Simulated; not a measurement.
# MnF6Zn, r2SCAN: a self-consistent calculation at fixed positions

Program: an electronic-structure code (development build), plane waves with its own PAW datasets. The cell is a known structure type with other elements put in, at an estimated volume. It was generated, and needn't be a real material.

## Input

Lengths are in Å, energies in eV and positions fractional. Keys for the starting density, mixing and convergence are left out.

```yaml
crystal:
  lattice:
    - [2.45176193, 4.24657433, 0.0]
    - [-2.45176193, 4.24657433, 0.0]
    - [0.0, -2.83104622, 4.43921409]
  atoms:
    - { symbol: Mn, position: [0.5, 0.5, 0.5] }
    - { symbol: F, position: [0.239, 0.619, 0.76] }
    - { symbol: F, position: [0.902, 0.239, 0.76] }
    - { symbol: F, position: [0.619, 0.902, 0.76] }
    - { symbol: F, position: [0.761, 0.381, 0.24] }
    - { symbol: F, position: [0.098, 0.761, 0.24] }
    - { symbol: F, position: [0.381, 0.098, 0.24] }
    - { symbol: Zn, position: [0.0, 0.0, 0.0] }
kpoints:
  mp_grid: { grid: [5, 5, 4], shift: [0.5, 0.5, 0.5] }
magnetization:
  spin_polarized: true
scf:
  occupations: { method: gaussian, width: 0.018 }
hamiltonian:
  pseudopotentials: { kind: paw }
  xc: r2scan
basis:
  ecutwfc: 500
```

## Result

- Free energy: -12089.7707 eV per cell, -1511.2213 eV per atom (its zero depends on the PAW datasets)
- Energy extrapolated to zero smearing: -12089.7707 eV per cell
- Valence electrons: 69
- k-points at the start of the run: 50
- Spin: collinear
- Total spin moment of the cell: about 3.0 μB

Electrons near each atom are the smooth valence density's integral over a sphere (radii in Å: Mn 1.40, F 0.96, Zn 1.40). The spheres may overlap, only waves up to 11 Å⁻¹ are summed, and the values aren't ionic charges. The spin moments are the program's own, from other spheres that don't overlap.

| Atom | Electrons | Spin moment, μB |
|---|---|---|
| Mn 1 | 14.40 | 3.01 |
| F 2 | 6.72 | -0.04 |
| F 3 | 6.72 | -0.04 |
| F 4 | 6.72 | -0.04 |
| F 5 | 6.72 | -0.04 |
| F 6 | 6.72 | -0.04 |
| F 7 | 6.72 | -0.04 |
| Zn 8 | 12.96 | -0.13 |

Long-wave Fourier components of the smooth valence density, as its integral over the cell times exp(-iG·r), in electrons:

| h k l | d, Å | Re | Im |
|---|---|---|---|
| 0 0 1 | 4.439 | 0.14 | 0.00 |
| 1 0 0 | 4.046 | -0.25 | 0.00 |
| 0 1 0 | 4.046 | -0.25 | 0.00 |
| 1 1 -1 | 4.046 | -0.25 | 0.00 |
| 1 0 -1 | 3.580 | 23.1 | 0.00 |
| 1 1 0 | 3.580 | 23.1 | 0.00 |
| 0 1 -1 | 3.580 | 23.1 | 0.00 |
| 1 0 1 | 2.620 | 14.4 | 0.00 |
| 0 1 1 | 2.620 | 14.4 | 0.00 |
| 1 1 -2 | 2.620 | 14.4 | 0.00 |
| 1 -1 0 | 2.452 | 2.35 | 0.00 |
| 2 1 -1 | 2.452 | 2.35 | 0.00 |
| 1 2 -1 | 2.452 | 2.35 | 0.00 |
| 0 1 -2 | 2.256 | -2.28 | 0.00 |

This state isn't known to be the ground state.
